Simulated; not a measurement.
# S2O7Hg4, r2SCAN: a self-consistent calculation at fixed positions

Program: an electronic-structure code (development build), plane waves with its own PAW datasets. The cell is a crystal's, with a point defect. It was generated, and needn't be a real material.

## Input

Lengths are in Å, energies in eV and positions fractional. Keys for the starting density, mixing and convergence are left out.

```yaml
crystal:
  lattice:
    - [6.283623, -0.001667, 0.032076]
    - [-0.001204, 4.478421, -0.022411]
    - [-0.100904, -0.041481, 8.285857]
  atoms:
    - { symbol: S, position: [0.50587, 0.558314, 0.751335] }
    - { symbol: S, position: [0.499735, 0.45466, 0.250375] }
    - { symbol: O, position: [0.725021, 0.37319, 0.260298] }
    - { symbol: O, position: [0.280705, 0.630427, 0.741086] }
    - { symbol: O, position: [0.723442, 0.621199, 0.755885] }
    - { symbol: Hg, position: [0.192378, 0.041433, 0.013306] }
    - { symbol: Hg, position: [0.809379, 0.041332, 0.483718] }
    - { symbol: Hg, position: [0.809469, 0.959419, 0.989265] }
    - { symbol: Hg, position: [0.190847, 0.953387, 0.514357] }
    - { symbol: O, position: [0.510973, 0.767117, 0.092435] }
    - { symbol: O, position: [0.493789, 0.780294, 0.409194] }
    - { symbol: O, position: [0.492046, 0.232267, 0.908676] }
    - { symbol: O, position: [0.504818, 0.243081, 0.592294] }
kpoints:
  mp_grid: { grid: [3, 4, 2], shift: [0.5, 0.0, 0.0] }
magnetization:
  spin_polarized: false
scf:
  occupations: { method: fermi_dirac }
  lower_state_search: "off"
hamiltonian:
  pseudopotentials: { kind: paw }
  xc: r2scan
total_charge: -2
basis:
  ecutwfc: 500
```

## Result

- Free energy: -61072.2296 eV per cell, -4697.8638 eV per atom (its zero depends on the PAW datasets)
- Energy extrapolated to zero smearing: -61072.1676 eV per cell
- Valence electrons: 136
- k-points at the start of the run: 14
- Spin: not polarised

Electrons near each atom are the smooth valence density's integral over a sphere (radii in Å: S 1.32, O 0.95, Hg 1.40). The spheres may overlap, only waves up to 11 Å⁻¹ are summed, and the values aren't ionic charges.

| Atom | Electrons |
|---|---|
| S 1 | 8.40 |
| S 2 | 6.52 |
| O 3 | 5.94 |
| O 4 | 5.94 |
| O 5 | 6.03 |
| Hg 6 | 18.71 |
| Hg 7 | 18.70 |
| Hg 8 | 18.72 |
| Hg 9 | 18.71 |
| O 10 | 5.59 |
| O 11 | 5.59 |
| O 12 | 5.58 |
| O 13 | 5.60 |

Long-wave Fourier components of the smooth valence density, as its integral over the cell times exp(-iG·r), in electrons:

| h k l | d, Å | Re | Im |
|---|---|---|---|
| 0 0 1 | 8.286 | -0.38 | 5.26 |
| 1 0 0 | 6.284 | -9.41 | 5.72 |
| 1 0 -1 | 5.024 | -5.98 | 1.46 |
| 1 0 1 | 4.990 | 5.85 | -0.96 |
| 0 1 0 | 4.478 | 45.5 | 4.21 |
| 0 0 2 | 4.143 | 46.6 | 0.33 |
| 0 1 -1 | 3.956 | 3.68 | 3.95 |
| 0 1 1 | 3.923 | -2.85 | -4.67 |
| 1 -1 0 | 3.648 | 22.0 | -3.08 |
| 1 1 0 | 3.646 | 29.5 | -4.21 |
| 1 0 -2 | 3.470 | 30.0 | -4.77 |
| 1 0 2 | 3.448 | 11.0 | -4.98 |
| 1 1 -1 | 3.352 | -4.81 | 1.94 |
| 1 -1 1 | 3.344 | 19.2 | 3.86 |

This state isn't known to be the ground state.
